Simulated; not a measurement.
# Sc2Cl6, LDA: a self-consistent calculation at fixed positions

Program: an electronic-structure code (development build), plane waves with its own PAW datasets. The cell is strained, with displaced atoms. It was generated, and needn't be a real material.

## Input

Lengths are in Å, energies in eV and positions fractional. Keys for the starting density, mixing and convergence are left out.

```yaml
crystal:
  lattice:
    - [6.253636, -0.061299, -0.001366]
    - [-3.179905, 5.387781, -0.03098]
    - [0.034121, -3.605414, 5.651829]
  atoms:
    - { symbol: Sc, position: [0.32911, 0.67739, 0.003819] }
    - { symbol: Sc, position: [0.662281, 0.313047, 0.994739] }
    - { symbol: Cl, position: [0.722624, 0.128198, 0.212119] }
    - { symbol: Cl, position: [0.094041, 0.832365, 0.228943] }
    - { symbol: Cl, position: [0.423217, 0.507616, 0.238984] }
    - { symbol: Cl, position: [0.260882, 0.852759, 0.757808] }
    - { symbol: Cl, position: [0.925566, 0.170269, 0.774923] }
    - { symbol: Cl, position: [0.592673, 0.520901, 0.791895] }
kpoints:
  mp_grid: { grid: [4, 4, 3], shift: [0.0, 0.0, 0.5] }
magnetization:
  spin_polarized: false
scf:
  occupations: { method: fermi_dirac }
  lower_state_search: "off"
hamiltonian:
  pseudopotentials: { kind: paw }
  xc: lda
basis:
  ecutwfc: 420
```

## Result

- Free energy: -10458.9279 eV per cell, -1307.3660 eV per atom (its zero depends on the PAW datasets)
- Energy extrapolated to zero smearing: -10458.9279 eV per cell
- Valence electrons: 64
- k-points at the start of the run: 26
- Spin: not polarised

Electrons near each atom are the smooth valence density's integral over a sphere (radii in Å: Sc 1.40, Cl 1.28). The spheres may overlap, only waves up to 11 Å⁻¹ are summed, and the values aren't ionic charges.

| Atom | Electrons |
|---|---|
| Sc 1 | 9.91 |
| Sc 2 | 9.80 |
| Cl 3 | 6.31 |
| Cl 4 | 6.24 |
| Cl 5 | 6.22 |
| Cl 6 | 6.25 |
| Cl 7 | 6.24 |
| Cl 8 | 6.25 |

Long-wave Fourier components of the smooth valence density, as the integral over the cell of the density times exp(-iG·r), in electrons:

| h k l | d, Å | Re | Im |
|---|---|---|---|
| 0 0 1 | 5.630 | 23.1 | 0.03 |
| 1 -1 0 | 5.176 | -9.67 | 0.52 |
| 0 1 -1 | 5.123 | -8.38 | -0.56 |
| 1 0 0 | 5.095 | -9.96 | -0.45 |
| 1 -1 1 | 4.589 | -8.65 | 0.68 |
| 1 0 -1 | 4.535 | -7.85 | 0.09 |
| 0 1 0 | 4.499 | -5.27 | 1.09 |
| 0 1 -2 | 3.336 | -7.63 | 1.00 |
| 1 -1 -1 | 3.329 | -8.17 | -0.06 |
| 1 0 1 | 3.305 | -7.57 | 1.83 |
| 1 -2 1 | 3.127 | 1.05 | -0.35 |
| 2 -1 0 | 3.126 | 1.85 | 0.67 |
| 1 1 -1 | 3.075 | 2.52 | 0.87 |
| 1 -1 2 | 2.878 | -6.40 | 1.95 |

This state isn't known to be the ground state.
